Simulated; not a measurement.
# PtAsSc2, PBE: a self-consistent calculation at fixed positions

Program: an electronic-structure code (development build), plane waves with its own PAW datasets. The cell is a known structure type with other elements put in, at an estimated volume. It was generated, and needn't be a real material.

## Input

Lengths are in Å, energies in eV and positions fractional. Keys for the starting density, mixing and convergence are left out.

```yaml
crystal:
  lattice:
    - [3.716322, 0.0, 0.0]
    - [-1.858161, 3.21843, 0.0]
    - [-1.858161, 1.072807, 6.44732]
  atoms:
    - { symbol: Pt, position: [0.5, 0.5, 0.5] }
    - { symbol: As, position: [0.0, 0.0, 0.0] }
    - { symbol: Sc, position: [0.26, 0.74, 0.78] }
    - { symbol: Sc, position: [0.74, 0.26, 0.22] }
kpoints:
  mp_grid: { grid: [6, 6, 3], shift: [0.5, 0.5, 0.0] }
magnetization:
  spin_polarized: false
scf:
  occupations: { method: fermi_dirac }
  lower_state_search: "off"
hamiltonian:
  pseudopotentials: { kind: paw }
  xc: pbe
basis:
  ecutwfc: 420
```

## Result

- Free energy: -21654.6644 eV per cell, -5413.6661 eV per atom (its zero depends on the PAW datasets)
- Energy extrapolated to zero smearing: -21654.6202 eV per cell
- Valence electrons: 55
- k-points at the start of the run: 33
- Spin: not polarised

Electrons near each atom are the smooth valence density's integral over a sphere (radii in Å: Pt 1.40, As 1.40, Sc 1.40). The spheres may overlap, only waves up to 11 Å⁻¹ are summed, and the values aren't ionic charges.

| Atom | Electrons |
|---|---|
| Pt 1 | 16.98 |
| As 2 | 14.56 |
| Sc 3 | 9.72 |
| Sc 4 | 9.72 |

Long-wave Fourier components of the smooth valence density, as its integral over the cell times exp(-iG·r), in electrons:

| h k l | d, Å | Re | Im |
|---|---|---|---|
| 0 0 1 | 6.447 | 1.12 | 0.00 |
| 0 0 2 | 3.224 | 9.82 | 0.00 |
| 1 0 0 | 3.175 | -1.76 | 0.00 |
| 0 1 0 | 3.175 | -1.76 | 0.00 |
| 1 -1 -1 | 3.175 | -1.76 | 0.00 |
| 0 1 1 | 3.054 | 8.62 | 0.00 |
| 1 0 -1 | 3.054 | 8.62 | 0.00 |
| 1 -1 0 | 3.054 | 8.62 | 0.00 |
| 0 1 -1 | 2.679 | 30.0 | 0.00 |
| 1 0 1 | 2.679 | 30.0 | 0.00 |
| 1 -1 -2 | 2.679 | 30.0 | 0.00 |
| 1 0 -2 | 2.474 | -3.31 | 0.00 |
| 1 -1 1 | 2.474 | -3.32 | 0.00 |
| 0 1 2 | 2.474 | -3.31 | 0.00 |

This state isn't known to be the ground state.
